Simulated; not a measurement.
# B2Sn5Mg6, a composed functional: a self-consistent calculation at fixed positions

Program: an electronic-structure code (development build), plane waves with its own PAW datasets. The cell is a known structure type with other elements put in, at an estimated volume. It was generated, and needn't be a real material.

## Input

Lengths are in Å, energies in eV and positions fractional. Keys for the starting density, mixing and convergence are left out.

```yaml
crystal:
  lattice:
    - [3.340471, 5.785861, 0.0]
    - [-3.340471, 5.785861, 0.0]
    - [0.0, 0.0, 5.686351]
  atoms:
    - { symbol: B, position: [0.0, 0.0, 0.5] }
    - { symbol: Sn, position: [0.0, 0.5982, 0.0] }
    - { symbol: Sn, position: [0.5982, 0.4018, 0.0] }
    - { symbol: Sn, position: [0.4018, 0.0, 0.0] }
    - { symbol: B, position: [0.0, 0.0, 0.0] }
    - { symbol: Sn, position: [0.3333, 0.3334, 0.5] }
    - { symbol: Sn, position: [0.6667, 0.6666, 0.5] }
    - { symbol: Mg, position: [0.2551, 0.7449, 0.2542] }
    - { symbol: Mg, position: [0.7449, 0.0, 0.7458] }
    - { symbol: Mg, position: [0.0, 0.2551, 0.2542] }
    - { symbol: Mg, position: [0.2551, 0.7449, 0.7458] }
    - { symbol: Mg, position: [0.7449, 0.0, 0.2542] }
    - { symbol: Mg, position: [0.0, 0.2551, 0.7458] }
kpoints:
  mp_grid: { grid: [3, 3, 3], shift: [0.0, 0.0, 0.5] }
magnetization:
  spin_polarized: false
scf:
  occupations: { method: fermi_dirac, width: 0.0338 }
  lower_state_search: "off"
hamiltonian:
  pseudopotentials: { kind: paw }
  xc: { exchange: r2scan, correlation: pbe }
basis:
  ecutwfc: 500
```

## Result

- Free energy: -42055.4840 eV per cell, -3235.0372 eV per atom (its zero depends on the PAW datasets)
- Energy extrapolated to zero smearing: -42055.4692 eV per cell
- Valence electrons: 136
- k-points at the start of the run: 8
- Spin: not polarised

Electrons near each atom are the smooth valence density's integral over a sphere (radii in Å: B 1.15, Sn 1.40, Mg 1.40). The spheres may overlap, only waves up to 11 Å⁻¹ are summed, and the values aren't ionic charges.

| Atom | Electrons |
|---|---|
| B 1 | 2.86 |
| Sn 2 | 12.44 |
| Sn 3 | 12.44 |
| Sn 4 | 12.43 |
| B 5 | 2.89 |
| Sn 6 | 12.26 |
| Sn 7 | 12.26 |
| Mg 8 | 9.48 |
| Mg 9 | 9.48 |
| Mg 10 | 9.48 |
| Mg 11 | 9.48 |
| Mg 12 | 9.48 |
| Mg 13 | 9.48 |

Long-wave Fourier components of the smooth valence density, as its integral over the cell times exp(-iG·r), in electrons:

| h k l | d, Å | Re | Im |
|---|---|---|---|
| 0 1 0 | 5.786 | 2.43 | 0.00 |
| 1 0 0 | 5.786 | 2.44 | 0.00 |
| 1 1 0 | 5.786 | 2.44 | 0.00 |
| 0 0 1 | 5.686 | 10.2 | 0.00 |
| 0 1 1 | 4.056 | 3.22 | 0.00 |
| 0 1 -1 | 4.056 | 3.22 | 0.00 |
| 1 0 1 | 4.056 | 3.21 | 0.00 |
| 1 0 -1 | 4.056 | 3.21 | 0.00 |
| 1 1 1 | 4.056 | 3.21 | 0.00 |
| 1 1 -1 | 4.056 | 3.21 | 0.00 |
| 1 2 0 | 3.341 | -6.22 | 12.0 |
| 1 -1 0 | 3.341 | -6.22 | 12.0 |
| 2 1 0 | 3.341 | -6.22 | -12.0 |
| 0 2 0 | 2.893 | -5.81 | 0.00 |

This state isn't known to be the ground state.
